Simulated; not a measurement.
# Bi2Au2Eu2, PBE +U: a self-consistent calculation at fixed positions

Program: an electronic-structure code (development build), plane waves with its own PAW datasets. The cell is a known structure type with other elements put in, then strained and with its atoms displaced. It was generated, and needn't be a real material.

## Input

Lengths are in Å, energies in eV and positions fractional. Keys for the starting density, mixing and convergence are left out.

```yaml
crystal:
  lattice:
    - [2.44995, 4.154264, 0.072841]
    - [-2.383909, 4.116135, 0.118398]
    - [-0.082801, 0.200677, 8.79884]
  atoms:
    - { symbol: Bi, position: [0.321782, 0.345245, 0.231801] }
    - { symbol: Bi, position: [0.674578, 0.665176, 0.751252] }
    - { symbol: Au, position: [0.314754, 0.313986, 0.759518] }
    - { symbol: Au, position: [0.660228, 0.654773, 0.252136] }
    - { symbol: Eu, position: [0.026664, 0.979139, 0.991789], spin: -2.89 }
    - { symbol: Eu, position: [0.027609, 0.974857, 0.504767], spin: 2.89 }
kpoints:
  mp_grid: { grid: [4, 4, 2], shift: [0.5, 0.5, 0.5] }
magnetization:
  spin_polarized: true
scf:
  occupations: { method: fermi_dirac }
  lower_state_search: "off"
hamiltonian:
  pseudopotentials: { kind: paw }
  xc: pbe
  hubbard:
    projectors: all-electron-ortho-atomic
    sites: [{ species: Eu, l: f, u_eff: 6.45 }]
basis:
  ecutwfc: 420
```

## Result

- Free energy: -68628.3212 eV per cell, -11438.0535 eV per atom (its zero depends on the PAW datasets)
- Valence electrons: 102
- Spin: collinear
- Total spin moment of the cell: about 0.0 μB

Electrons near each atom are the smooth valence density's integral over a sphere (radii in Å: Bi 1.40, Au 1.40, Eu 1.40). The spheres may overlap, only waves up to 11 Å⁻¹ are summed, and the values aren't ionic charges. The spin moments are the program's own, from other spheres that don't overlap.

| Atom | Electrons | Spin moment, μB |
|---|---|---|
| Bi 1 | 12.99 | 0.00 |
| Bi 2 | 13.03 | 0.00 |
| Au 3 | 17.91 | 0.00 |
| Au 4 | 17.88 | 0.00 |
| Eu 5 | 14.83 | -6.95 |
| Eu 6 | 14.79 | 6.98 |

Long-wave Fourier components of the smooth valence density, as its integral over the cell times exp(-iG·r), in electrons:

| h k l | d, Å | Re | Im |
|---|---|---|---|
| 0 0 1 | 8.791 | 2.51 | 1.32 |
| 0 0 2 | 4.395 | -26.2 | 0.47 |
| 1 0 0 | 4.202 | 1.11 | -5.38 |
| 0 1 0 | 4.142 | -1.04 | 2.54 |
| 1 1 0 | 4.131 | -2.32 | -3.27 |
| 1 1 1 | 3.807 | -7.10 | -2.07 |
| 0 1 1 | 3.806 | 6.75 | 1.75 |
| 1 0 1 | 3.801 | 6.39 | 0.84 |
| 1 0 -1 | 3.781 | -7.86 | -4.46 |
| 0 1 -1 | 3.691 | -8.42 | -5.85 |
| 1 1 -1 | 3.675 | 4.92 | 4.86 |
| 1 1 2 | 3.082 | 42.2 | 2.07 |
| 0 1 2 | 3.076 | 39.1 | 4.14 |
| 1 0 2 | 3.047 | 36.9 | -2.23 |

This state isn't known to be the ground state.
